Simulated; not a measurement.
# Ga3Au3Er3C, a composed functional: a self-consistent calculation at fixed positions

Program: an electronic-structure code (development build), plane waves with its own PAW datasets. The cell is a crystal's, with a point defect. It was generated, and needn't be a real material.

## Input

Lengths are in Å, energies in eV and positions fractional. Keys for the starting density, mixing and convergence are left out.

```yaml
crystal:
  lattice:
    - [7.519812, -0.046385, 0.03569]
    - [-3.800076, 6.537159, -0.012608]
    - [0.017891, 0.003031, 3.804283]
  atoms:
    - { symbol: Ga, position: [0.246364, 0.016621, 0.014468] }
    - { symbol: Ga, position: [0.763274, 0.759534, 0.020985] }
    - { symbol: Ga, position: [0.008249, 0.257216, 0.012356] }
    - { symbol: Au, position: [0.997722, 0.98978, 0.508005] }
    - { symbol: Er, position: [0.587907, 0.991754, 0.52065] }
    - { symbol: Er, position: [0.414706, 0.400395, 0.483892] }
    - { symbol: Er, position: [0.986711, 0.585744, 0.493595] }
    - { symbol: Au, position: [0.338073, 0.672467, 0.999673] }
    - { symbol: Au, position: [0.653583, 0.331057, 0.006546] }
    - { symbol: C, position: [0.065261, 0.257385, 0.548313] }
kpoints:
  mp_grid: { grid: [3, 3, 5], shift: [0.0, 0.0, 0.0] }
magnetization:
  spin_polarized: false
scf:
  occupations: { method: fermi_dirac }
  lower_state_search: "off"
hamiltonian:
  pseudopotentials: { kind: paw }
  xc: { exchange: { b88: 0.73, rpw86: 0.27 }, correlation: lyp }
basis:
  ecutwfc: 420
```

## Result

- Free energy: -87563.0726 eV per cell, -8756.3073 eV per atom (its zero depends on the PAW datasets)
- Energy extrapolated to zero smearing: -87562.2660 eV per cell
- Valence electrons: 166
- k-points at the start of the run: 23
- Spin: not polarised

Electrons near each atom are the smooth valence density's integral over a sphere (radii in Å: Ga 1.40, Au 1.40, Er 1.40, C 1.06). The spheres may overlap, only waves up to 11 Å⁻¹ are summed, and the values aren't ionic charges.

| Atom | Electrons |
|---|---|
| Ga 1 | 12.13 |
| Ga 2 | 12.15 |
| Ga 3 | 12.63 |
| Au 4 | 18.57 |
| Er 5 | 20.06 |
| Er 6 | 20.21 |
| Er 7 | 20.07 |
| Au 8 | 17.99 |
| Au 9 | 18.04 |
| C 10 | 4.24 |

Long-wave Fourier components of the smooth valence density, as its integral over the cell times exp(-iG·r), in electrons:

| h k l | d, Å | Re | Im |
|---|---|---|---|
| 1 -1 0 | 6.547 | 2.93 | -0.37 |
| 0 1 0 | 6.514 | -0.82 | -3.95 |
| 1 0 0 | 6.478 | 0.59 | -0.41 |
| 0 0 1 | 3.804 | -7.98 | -2.23 |
| 1 -2 0 | 3.781 | 12.2 | 16.3 |
| 2 -1 0 | 3.760 | 14.1 | -11.0 |
| 1 1 0 | 3.740 | 5.32 | 10.5 |
| 1 -1 1 | 3.300 | -7.98 | -3.63 |
| 1 0 1 | 3.293 | -8.18 | -1.70 |
| 0 1 1 | 3.287 | -4.49 | 4.91 |
| 0 1 -1 | 3.283 | -4.51 | -2.51 |
| 1 -1 -1 | 3.279 | -1.92 | 2.23 |
| 2 -2 0 | 3.274 | 12.9 | -5.95 |
| 1 0 -1 | 3.268 | -6.78 | -1.31 |

This state isn't known to be the ground state.
